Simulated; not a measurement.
# Er10Si6, LDA: a self-consistent calculation at fixed positions

Program: an electronic-structure code (development build), plane waves with its own PAW datasets. The cell is a known structure type with other elements put in, then strained and with its atoms displaced. It was generated, and needn't be a real material.

## Input

Lengths are in Å, energies in eV and positions fractional. Keys for the starting density, mixing and convergence are left out.

```yaml
crystal:
  lattice:
    - [4.091791, 7.297665, -0.196354]
    - [-4.311555, 7.424546, -0.006131]
    - [-0.142792, -0.087755, 6.270692]
  atoms:
    - { symbol: Er, position: [0.657199, 0.660617, 0.020557] }
    - { symbol: Er, position: [0.312759, 0.383199, 0.47803] }
    - { symbol: Er, position: [0.345101, 0.330078, 0.984776] }
    - { symbol: Er, position: [0.710186, 0.66686, 0.525035] }
    - { symbol: Er, position: [0.239126, 0.760661, 0.234387] }
    - { symbol: Er, position: [0.265004, 0.98747, 0.775861] }
    - { symbol: Er, position: [0.989237, 0.239287, 0.278547] }
    - { symbol: Er, position: [0.764035, 0.243006, 0.730905] }
    - { symbol: Er, position: [0.733575, 0.029777, 0.273054] }
    - { symbol: Er, position: [0.019353, 0.77471, 0.680931] }
    - { symbol: Si, position: [0.579994, 0.409211, 0.26375] }
    - { symbol: Si, position: [0.602915, 0.016502, 0.732924] }
    - { symbol: Si, position: [0.983737, 0.626728, 0.277332] }
    - { symbol: Si, position: [0.386375, 0.614961, 0.774567] }
    - { symbol: Si, position: [0.403807, 0.006395, 0.24634] }
    - { symbol: Si, position: [0.022093, 0.368239, 0.781071] }
kpoints:
  mp_grid: { grid: [3, 3, 3], shift: [0.5, 0.0, 0.5] }
magnetization:
  spin_polarized: false
scf:
  occupations: { method: fermi_dirac, width: 0.1245 }
  lower_state_search: "off"
hamiltonian:
  pseudopotentials: { kind: paw }
  xc: lda
basis:
  ecutwfc: 420
```

## Result

- Free energy: -122279.9729 eV per cell, -7642.4983 eV per atom (its zero depends on the PAW datasets)
- Energy extrapolated to zero smearing: -122276.4397 eV per cell
- Valence electrons: 244
- k-points at the start of the run: 14
- Spin: not polarised

Electrons near each atom are the smooth valence density's integral over a sphere (radii in Å: Er 1.40, Si 1.40). The spheres may overlap, only waves up to 11 Å⁻¹ are summed, and the values aren't ionic charges.

| Atom | Electrons |
|---|---|
| Er 1 | 20.09 |
| Er 2 | 20.16 |
| Er 3 | 20.12 |
| Er 4 | 20.12 |
| Er 5 | 20.03 |
| Er 6 | 20.05 |
| Er 7 | 19.98 |
| Er 8 | 20.03 |
| Er 9 | 20.07 |
| Er 10 | 20.11 |
| Si 11 | 3.34 |
| Si 12 | 3.20 |
| Si 13 | 3.36 |
| Si 14 | 3.34 |
| Si 15 | 3.19 |
| Si 16 | 3.24 |

Long-wave Fourier components of the smooth valence density, as its integral over the cell times exp(-iG·r), in electrons:

| h k l | d, Å | Re | Im |
|---|---|---|---|
| 0 1 0 | 7.390 | -2.18 | 0.85 |
| 1 1 0 | 7.356 | 7.54 | 3.79 |
| 1 0 0 | 7.195 | -0.12 | -0.65 |
| 0 0 1 | 6.264 | -11.7 | -1.94 |
| 1 0 -1 | 4.855 | -21.6 | -10.3 |
| 0 1 1 | 4.841 | -0.04 | -1.76 |
| 1 1 -1 | 4.838 | -3.87 | -14.8 |
| 0 1 -1 | 4.718 | 5.30 | -6.32 |
| 1 1 1 | 4.703 | 4.37 | -15.6 |
| 1 0 1 | 4.604 | -17.6 | -10.0 |
| 1 2 0 | 4.293 | 34.3 | -7.47 |
| 1 -1 0 | 4.197 | 20.3 | 1.15 |
| 2 1 0 | 4.178 | 39.4 | -9.64 |
| 0 2 0 | 3.695 | -51.1 | 0.63 |

This state isn't known to be the ground state.
